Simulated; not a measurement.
# Ba2Zn2F8, a composed functional: a self-consistent calculation at fixed positions

Program: an electronic-structure code (development build), plane waves with its own PAW datasets. The cell is a known structure type with other elements put in, at an estimated volume, with no exact symmetry. It was generated, and needn't be a real material.

## Input

Lengths are in Å, energies in eV and positions fractional. Keys for the starting density, mixing and convergence are left out.

```yaml
crystal:
  lattice:
    - [4.25831936, 0.00542754, 0.06350006]
    - [2.11975232, -7.39972383, -0.1565171]
    - [-0.08844264, -0.15128691, -6.02903236]
  atoms:
    - { symbol: Ba, position: [0.840646, 0.314079, 0.548666] }
    - { symbol: Ba, position: [0.167378, 0.73096, 0.058593] }
    - { symbol: Zn, position: [0.38842, 0.198273, 0.022196] }
    - { symbol: Zn, position: [0.570144, 0.817518, 0.479642] }
    - { symbol: F, position: [0.296183, 0.374317, 0.792057] }
    - { symbol: F, position: [0.70222, 0.591447, 0.301048] }
    - { symbol: F, position: [0.350442, 0.323896, 0.266882] }
    - { symbol: F, position: [0.687734, 0.66577, 0.754501] }
    - { symbol: F, position: [0.431162, 0.056289, 0.660393] }
    - { symbol: F, position: [0.506082, 0.925303, 0.200524] }
    - { symbol: F, position: [0.889782, 0.168994, 0.961717] }
    - { symbol: F, position: [0.114171, 0.828878, 0.53045] }
kpoints:
  mp_grid: { grid: [5, 3, 3], shift: [0.5, 0.0, 0.5] }
magnetization:
  spin_polarized: false
scf:
  occupations: { method: fermi_dirac }
  lower_state_search: "off"
hamiltonian:
  pseudopotentials: { kind: paw }
  xc: { exchange: rpbe, correlation: lda }
basis:
  ecutwfc: 420
```

## Result

- Free energy: -25334.5990 eV per cell, -2111.2166 eV per atom (its zero depends on the PAW datasets)
- Energy extrapolated to zero smearing: -25334.5990 eV per cell
- Valence electrons: 100
- k-points at the start of the run: 23
- Spin: not polarised

Electrons near each atom are the smooth valence density's integral over a sphere (radii in Å: Ba 1.40, Zn 1.40, F 0.96). The spheres may overlap, only waves up to 11 Å⁻¹ are summed, and the values aren't ionic charges.

| Atom | Electrons |
|---|---|
| Ba 1 | 7.39 |
| Ba 2 | 7.33 |
| Zn 3 | 11.80 |
| Zn 4 | 11.87 |
| F 5 | 6.79 |
| F 6 | 6.77 |
| F 7 | 6.79 |
| F 8 | 6.74 |
| F 9 | 6.72 |
| F 10 | 6.80 |
| F 11 | 6.73 |
| F 12 | 6.74 |

Long-wave Fourier components of the smooth valence density, as its integral over the cell times exp(-iG·r), in electrons:

| h k l | d, Å | Re | Im |
|---|---|---|---|
| 0 1 0 | 7.395 | 5.97 | -0.43 |
| 0 0 1 | 6.021 | -2.80 | -0.74 |
| 0 1 1 | 4.789 | 5.08 | -17.9 |
| 0 1 -1 | 4.558 | -5.08 | -18.0 |
| 1 0 0 | 4.092 | -22.5 | -3.95 |
| 1 1 0 | 4.089 | -19.7 | -5.66 |
| 0 2 0 | 3.698 | -23.8 | 4.57 |
| 1 0 -1 | 3.453 | 2.56 | -16.3 |
| 1 1 -1 | 3.406 | 1.90 | 12.1 |
| 1 1 1 | 3.361 | 0.95 | 15.5 |
| 1 0 1 | 3.320 | 2.64 | -3.66 |
| 1 -1 0 | 3.224 | 5.30 | -4.29 |
| 0 2 1 | 3.224 | 2.17 | -19.0 |
| 1 2 0 | 3.220 | 11.6 | 0.86 |

This state isn't known to be the ground state.
